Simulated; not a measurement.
# Cl10Pa2, PBE: a self-consistent calculation at fixed positions

Program: an electronic-structure code (development build), plane waves with its own PAW datasets. The cell is disordered. It was generated, and needn't be a real material.

## Input

Lengths are in Å, energies in eV and positions fractional. Keys for the starting density, mixing and convergence are left out.

```yaml
crystal:
  lattice:
    - [8.0987, -0.112624, -0.53375]
    - [-1.53877, 7.936736, -0.456751]
    - [-0.306318, -0.095755, 5.736362]
  atoms:
    - { symbol: Cl, position: [0.297722, 0.599669, 0.508838] }
    - { symbol: Cl, position: [0.196462, 0.847155, 0.801185] }
    - { symbol: Cl, position: [0.637778, 0.085263, 0.391022] }
    - { symbol: Cl, position: [0.741847, 0.185826, 0.967904] }
    - { symbol: Cl, position: [0.285834, 0.966884, 0.381853] }
    - { symbol: Cl, position: [0.434376, 0.304897, 0.548567] }
    - { symbol: Cl, position: [0.460332, 0.671633, 0.10586] }
    - { symbol: Cl, position: [0.877525, 0.89239, 0.911709] }
    - { symbol: Cl, position: [0.060149, 0.677759, 0.153904] }
    - { symbol: Cl, position: [0.537483, 0.880262, 0.742967] }
    - { symbol: Pa, position: [0.855157, 0.502759, 0.592949] }
    - { symbol: Pa, position: [0.188031, 0.267942, 0.003611] }
kpoints:
  mp_grid: { grid: [3, 3, 3], shift: [0.0, 0.5, 0.0] }
magnetization:
  spin_polarized: false
scf:
  occupations: { method: fermi_dirac }
  lower_state_search: "off"
hamiltonian:
  pseudopotentials: { kind: paw }
  xc: pbe
basis:
  ecutwfc: 420
```

## Result

- Free energy: -38087.9707 eV per cell, -3173.9976 eV per atom (its zero depends on the PAW datasets)
- Energy extrapolated to zero smearing: -38087.4186 eV per cell
- Valence electrons: 96
- k-points at the start of the run: 14
- Spin: not polarised

Electrons near each atom are the smooth valence density's integral over a sphere (radii in Å: Cl 1.28, Pa 1.40). The spheres may overlap, only waves up to 11 Å⁻¹ are summed, and the values aren't ionic charges.

| Atom | Electrons |
|---|---|
| Cl 1 | 6.04 |
| Cl 2 | 6.05 |
| Cl 3 | 6.03 |
| Cl 4 | 6.06 |
| Cl 5 | 6.06 |
| Cl 6 | 6.10 |
| Cl 7 | 6.03 |
| Cl 8 | 6.05 |
| Cl 9 | 6.07 |
| Cl 10 | 5.96 |
| Pa 11 | 9.43 |
| Pa 12 | 9.42 |

Long-wave Fourier components of the smooth valence density, as its integral over the cell times exp(-iG·r), in electrons:

| h k l | d, Å | Re | Im |
|---|---|---|---|
| 0 1 0 | 7.904 | 2.59 | 4.52 |
| 1 0 0 | 7.882 | -2.82 | -9.08 |
| 1 -1 0 | 6.274 | -12.9 | -0.56 |
| 0 0 1 | 5.682 | 1.53 | 6.37 |
| 1 1 0 | 5.076 | -0.70 | 5.20 |
| 1 0 -1 | 4.934 | 17.3 | -2.15 |
| 0 1 -1 | 4.821 | 8.84 | -0.46 |
| 0 1 1 | 4.431 | 5.58 | 1.90 |
| 1 0 1 | 4.342 | 5.47 | 1.75 |
| 1 -1 -1 | 4.290 | 9.85 | 10.6 |
| 1 -1 1 | 4.138 | 12.2 | 12.6 |
| 1 1 -1 | 4.088 | -0.66 | 2.30 |
| 0 2 0 | 3.952 | -4.21 | 0.32 |
| 2 0 0 | 3.941 | -8.55 | 3.60 |

This state isn't known to be the ground state.
